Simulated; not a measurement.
# HfSnPd, r2SCAN: a self-consistent calculation at fixed positions

Program: an electronic-structure code (development build), plane waves with its own PAW datasets. The cell is a known structure type with other elements put in, at an estimated volume. It was generated, and needn't be a real material.

## Input

Lengths are in Å, energies in eV and positions fractional. Keys for the starting density, mixing and convergence are left out.

```yaml
crystal:
  lattice:
    - [0.0, 3.247584, 3.247584]
    - [3.247584, 0.0, 3.247584]
    - [3.247584, 3.247584, 0.0]
  atoms:
    - { symbol: Hf, position: [0.0, 0.0, 0.0] }
    - { symbol: Sn, position: [0.25, 0.25, 0.25] }
    - { symbol: Pd, position: [0.5, 0.5, 0.5] }
kpoints:
  mp_grid: { grid: [5, 5, 5], shift: [0.0, 0.0, 0.0] }
magnetization:
  spin_polarized: false
scf:
  occupations: { method: gaussian, width: 0.113 }
  lower_state_search: "off"
hamiltonian:
  pseudopotentials: { kind: paw }
  xc: r2scan
basis:
  ecutwfc: 500
```

## Result

- Free energy: -28757.8771 eV per cell, -9585.9590 eV per atom (its zero depends on the PAW datasets)
- Energy extrapolated to zero smearing: -28757.8758 eV per cell
- Valence electrons: 58
- k-points at the start of the run: 10
- Spin: not polarised

Electrons near each atom are the smooth valence density's integral over a sphere (radii in Å: Hf 1.40, Sn 1.40, Pd 1.40). The spheres may overlap, only waves up to 11 Å⁻¹ are summed, and the values aren't ionic charges.

| Atom | Electrons |
|---|---|
| Hf 1 | 23.78 |
| Sn 2 | 12.64 |
| Pd 3 | 17.29 |

Long-wave Fourier components of the smooth valence density, as its integral over the cell times exp(-iG·r), in electrons:

| h k l | d, Å | Re | Im |
|---|---|---|---|
| 0 0 1 | 3.750 | 6.04 | -9.68 |
| 0 1 0 | 3.750 | 6.04 | -9.68 |
| 1 0 0 | 3.750 | 6.04 | -9.68 |
| 1 1 1 | 3.750 | 6.04 | 9.68 |
| 0 1 1 | 3.248 | 21.8 | 0.00 |
| 1 0 1 | 3.248 | 21.8 | 0.00 |
| 1 1 0 | 3.248 | 21.8 | 0.00 |
| 0 1 -1 | 2.296 | 29.2 | 0.00 |
| 1 0 -1 | 2.296 | 29.2 | 0.00 |
| 1 1 2 | 2.296 | 29.2 | 0.00 |
| 1 2 1 | 2.296 | 29.2 | 0.00 |
| 1 -1 0 | 2.296 | 29.2 | 0.00 |
| 2 1 1 | 2.296 | 29.2 | 0.00 |
| 1 2 2 | 1.958 | 4.76 | -4.97 |

This state isn't known to be the ground state.
